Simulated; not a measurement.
# Ge4Cr2, PBE: a self-consistent calculation at fixed positions

Program: an electronic-structure code (development build), plane waves with its own PAW datasets. The cell is a known structure type with other elements put in, at an estimated volume. It was generated, and needn't be a real material.

## Input

Lengths are in Å, energies in eV and positions fractional. Keys for the starting density, mixing and convergence are left out.

```yaml
crystal:
  lattice:
    - [0.0, 3.736164, 0.0]
    - [3.736164, 0.0, 0.0]
    - [1.868082, 1.868082, -6.161808]
  atoms:
    - { symbol: Ge, position: [0.416, 0.416, 0.168] }
    - { symbol: Ge, position: [0.166, 0.666, 0.668] }
    - { symbol: Ge, position: [0.334, 0.834, 0.332] }
    - { symbol: Ge, position: [0.584, 0.584, 0.832] }
    - { symbol: Cr, position: [0.0, 0.0, 0.0] }
    - { symbol: Cr, position: [0.75, 0.25, 0.5] }
kpoints:
  mp_grid: { grid: [5, 5, 3], shift: [0.0, 0.0, 0.5] }
magnetization:
  spin_polarized: false
scf:
  occupations: { method: fermi_dirac }
  lower_state_search: "off"
hamiltonian:
  pseudopotentials: { kind: paw }
  xc: pbe
basis:
  ecutwfc: 420
```

## Result

- Free energy: -23924.5772 eV per cell, -3987.4295 eV per atom (its zero depends on the PAW datasets)
- Energy extrapolated to zero smearing: -23924.3852 eV per cell
- Valence electrons: 84
- k-points at the start of the run: 24
- Spin: not polarised

Electrons near each atom are the smooth valence density's integral over a sphere (radii in Å: Ge 1.40, Cr 1.40). The spheres may overlap, only waves up to 11 Å⁻¹ are summed, and the values aren't ionic charges.

| Atom | Electrons |
|---|---|
| Ge 1 | 14.07 |
| Ge 2 | 14.07 |
| Ge 3 | 14.07 |
| Ge 4 | 14.07 |
| Cr 5 | 13.13 |
| Cr 6 | 13.13 |

Long-wave Fourier components of the smooth valence density, as its integral over the cell times exp(-iG·r), in electrons:

| h k l | d, Å | Re | Im |
|---|---|---|---|
| 0 1 0 | 3.575 | -7.89 | 7.89 |
| 0 1 1 | 3.575 | -7.89 | -7.89 |
| 1 0 0 | 3.575 | -7.89 | -7.89 |
| 1 0 1 | 3.575 | -7.89 | 7.89 |
| 0 0 2 | 3.081 | -1.08 | 0.00 |
| 0 1 2 | 2.764 | 9.11 | -9.11 |
| 0 1 -1 | 2.764 | 9.11 | 9.11 |
| 1 0 2 | 2.764 | 9.11 | 9.11 |
| 1 0 -1 | 2.764 | 9.11 | -9.11 |
| 1 1 0 | 2.428 | 32.7 | 0.00 |
| 1 1 2 | 2.428 | 32.7 | 0.00 |
| 1 -1 1 | 2.428 | 32.7 | 0.00 |
| 1 -1 -1 | 2.428 | 32.7 | 0.00 |
| 0 1 3 | 2.057 | 19.9 | 19.9 |

This state isn't known to be the ground state.
